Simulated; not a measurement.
# Co2O6La2, r2SCAN +U: a self-consistent calculation at fixed positions

Program: an electronic-structure code (development build), plane waves with its own PAW datasets. The cell is a known structure type with other elements put in, at an estimated volume. It was generated, and needn't be a real material.

## Input

Lengths are in Å, energies in eV and positions fractional. Keys for the starting density, mixing and convergence are left out.

```yaml
crystal:
  lattice:
    - [3.897544, 0.0, 3.897544]
    - [0.0, 3.897544, 0.0]
    - [3.897544, 0.0, -3.897544]
  atoms:
    - { symbol: Co, position: [0.0, 0.5, 0.5], spin: 2.1 }
    - { symbol: Co, position: [0.5, 0.5, 0.0], spin: -2.1 }
    - { symbol: O, position: [0.25, 0.5, 0.25] }
    - { symbol: O, position: [0.75, 0.5, 0.75] }
    - { symbol: O, position: [0.25, 0.5, 0.75] }
    - { symbol: O, position: [0.75, 0.5, 0.25] }
    - { symbol: O, position: [0.0, 0.0, 0.5] }
    - { symbol: O, position: [0.5, 0.0, 0.0] }
    - { symbol: La, position: [0.0, 0.0, 0.0] }
    - { symbol: La, position: [0.5, 0.0, 0.5] }
  symmetry: { detect: false, time_reversal: true }
kpoints:
  mp_grid: { grid: [3, 5, 3], shift: [0.5, 0.0, 0.5] }
magnetization:
  spin_polarized: true
scf:
  occupations: { method: fermi_dirac }
hamiltonian:
  pseudopotentials: { kind: paw }
  xc: r2scan
  hubbard:
    projectors: all-electron-ortho-atomic
    sites: [{ species: Co, l: d, u_eff: 4.77 }]
basis:
  ecutwfc: 500
```

## Result

- Free energy: -26209.6889 eV per cell, -2620.9689 eV per atom (its zero depends on the PAW datasets)
- Energy extrapolated to zero smearing: -26209.6687 eV per cell
- Valence electrons: 92
- k-points at the start of the run: 23
- Spin: collinear
- Total spin moment of the cell: about -4.0 μB

Electrons near each atom are the smooth valence density's integral over a sphere (radii in Å: Co 1.39, O 0.95, La 1.40). The spheres may overlap, only waves up to 11 Å⁻¹ are summed, and the values aren't ionic charges. The spin moments are the program's own, from other spheres that don't overlap.

| Atom | Electrons | Spin moment, μB |
|---|---|---|
| Co 1 | 17.43 | -2.18 |
| Co 2 | 17.43 | -2.18 |
| O 3 | 5.72 | 0.11 |
| O 4 | 5.72 | 0.11 |
| O 5 | 5.72 | 0.11 |
| O 6 | 5.72 | 0.11 |
| O 7 | 5.72 | 0.13 |
| O 8 | 5.72 | 0.13 |
| La 9 | 8.03 | -0.01 |
| La 10 | 8.03 | -0.01 |

Long-wave Fourier components of the smooth valence density, as its integral over the cell times exp(-iG·r), in electrons:

| h k l | d, Å | Re | Im |
|---|---|---|---|
| 0 1 0 | 3.897 | -26.5 | 0.00 |
| 1 0 1 | 3.897 | -26.5 | 0.00 |
| 1 0 -1 | 3.897 | -26.5 | 0.00 |
| 0 1 1 | 3.182 | -0.04 | 0.00 |
| 0 1 -1 | 3.182 | 0.04 | 0.00 |
| 0 0 2 | 2.756 | 22.0 | 0.00 |
| 1 1 1 | 2.756 | 21.9 | 0.00 |
| 1 1 -1 | 2.756 | 21.9 | 0.00 |
| 1 -1 1 | 2.756 | 21.9 | 0.00 |
| 1 -1 -1 | 2.756 | 21.9 | 0.00 |
| 2 0 0 | 2.756 | 21.9 | 0.00 |
| 0 1 2 | 2.250 | 4.47 | 0.00 |
| 0 1 -2 | 2.250 | 4.47 | 0.00 |
| 2 1 0 | 2.250 | 4.52 | 0.00 |

This state isn't known to be the ground state.
